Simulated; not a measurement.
# Bi12B4, r2SCAN: a self-consistent calculation at fixed positions

Program: an electronic-structure code (development build), plane waves with its own PAW datasets. The cell is a known structure type with other elements put in, at an estimated volume. It was generated, and needn't be a real material.

## Input

Lengths are in Å, energies in eV and positions fractional. Keys for the starting density, mixing and convergence are left out.

```yaml
crystal:
  lattice:
    - [7.278472, 0.0, 0.0]
    - [0.0, 9.244119, 0.0]
    - [0.0, 0.0, 6.145088]
  atoms:
    - { symbol: Bi, position: [0.186, 0.063, 0.328] }
    - { symbol: Bi, position: [0.314, 0.937, 0.828] }
    - { symbol: Bi, position: [0.686, 0.437, 0.172] }
    - { symbol: Bi, position: [0.814, 0.563, 0.672] }
    - { symbol: Bi, position: [0.814, 0.937, 0.672] }
    - { symbol: Bi, position: [0.686, 0.063, 0.172] }
    - { symbol: Bi, position: [0.314, 0.563, 0.828] }
    - { symbol: Bi, position: [0.186, 0.437, 0.328] }
    - { symbol: Bi, position: [0.036, 0.25, 0.852] }
    - { symbol: Bi, position: [0.464, 0.75, 0.352] }
    - { symbol: Bi, position: [0.536, 0.25, 0.648] }
    - { symbol: Bi, position: [0.964, 0.75, 0.148] }
    - { symbol: B, position: [0.89, 0.25, 0.45] }
    - { symbol: B, position: [0.61, 0.75, 0.95] }
    - { symbol: B, position: [0.39, 0.25, 0.05] }
    - { symbol: B, position: [0.11, 0.75, 0.55] }
kpoints:
  mp_grid: { grid: [3, 2, 3], shift: [0.5, 0.5, 0.0] }
magnetization:
  spin_polarized: false
scf:
  occupations: { method: gaussian, width: 0.0284 }
  lower_state_search: "off"
hamiltonian:
  pseudopotentials: { kind: paw }
  xc: r2scan
basis:
  ecutwfc: 500
```

## Result

- Free energy: -149544.3605 eV per cell, -9346.5225 eV per atom (its zero depends on the PAW datasets)
- Energy extrapolated to zero smearing: -149544.3556 eV per cell
- Valence electrons: 192
- k-points at the start of the run: 4
- Spin: not polarised

Electrons near each atom are the smooth valence density's integral over a sphere (radii in Å: Bi 1.40, B 1.15). The spheres may overlap, only waves up to 11 Å⁻¹ are summed, and the values aren't ionic charges.

| Atom | Electrons |
|---|---|
| Bi 1 | 12.72 |
| Bi 2 | 12.72 |
| Bi 3 | 12.72 |
| Bi 4 | 12.72 |
| Bi 5 | 12.72 |
| Bi 6 | 12.72 |
| Bi 7 | 12.72 |
| Bi 8 | 12.72 |
| Bi 9 | 12.74 |
| Bi 10 | 12.74 |
| Bi 11 | 12.74 |
| Bi 12 | 12.74 |
| B 13 | 2.24 |
| B 14 | 2.24 |
| B 15 | 2.24 |
| B 16 | 2.24 |

Long-wave Fourier components of the smooth valence density, as its integral over the cell times exp(-iG·r), in electrons:

| h k l | d, Å | Re | Im |
|---|---|---|---|
| 0 1 1 | 5.117 | 2.86 | 0.00 |
| 0 1 -1 | 5.117 | -2.86 | 0.00 |
| 1 0 1 | 4.695 | 3.37 | 0.00 |
| 1 0 -1 | 4.695 | 3.37 | 0.00 |
| 0 2 0 | 4.622 | 9.41 | 0.00 |
| 1 1 1 | 4.186 | 3.59 | 0.00 |
| 1 1 -1 | 4.186 | 3.59 | 0.00 |
| 1 -1 1 | 4.186 | -3.59 | 0.00 |
| 1 -1 -1 | 4.186 | -3.59 | 0.00 |
| 2 0 0 | 3.639 | -17.1 | 0.00 |
| 2 1 0 | 3.386 | -28.9 | 0.00 |
| 2 -1 0 | 3.386 | 28.9 | 0.00 |
| 1 2 1 | 3.294 | -24.6 | 0.00 |
| 1 2 -1 | 3.294 | -24.6 | 0.00 |

This state isn't known to be the ground state.
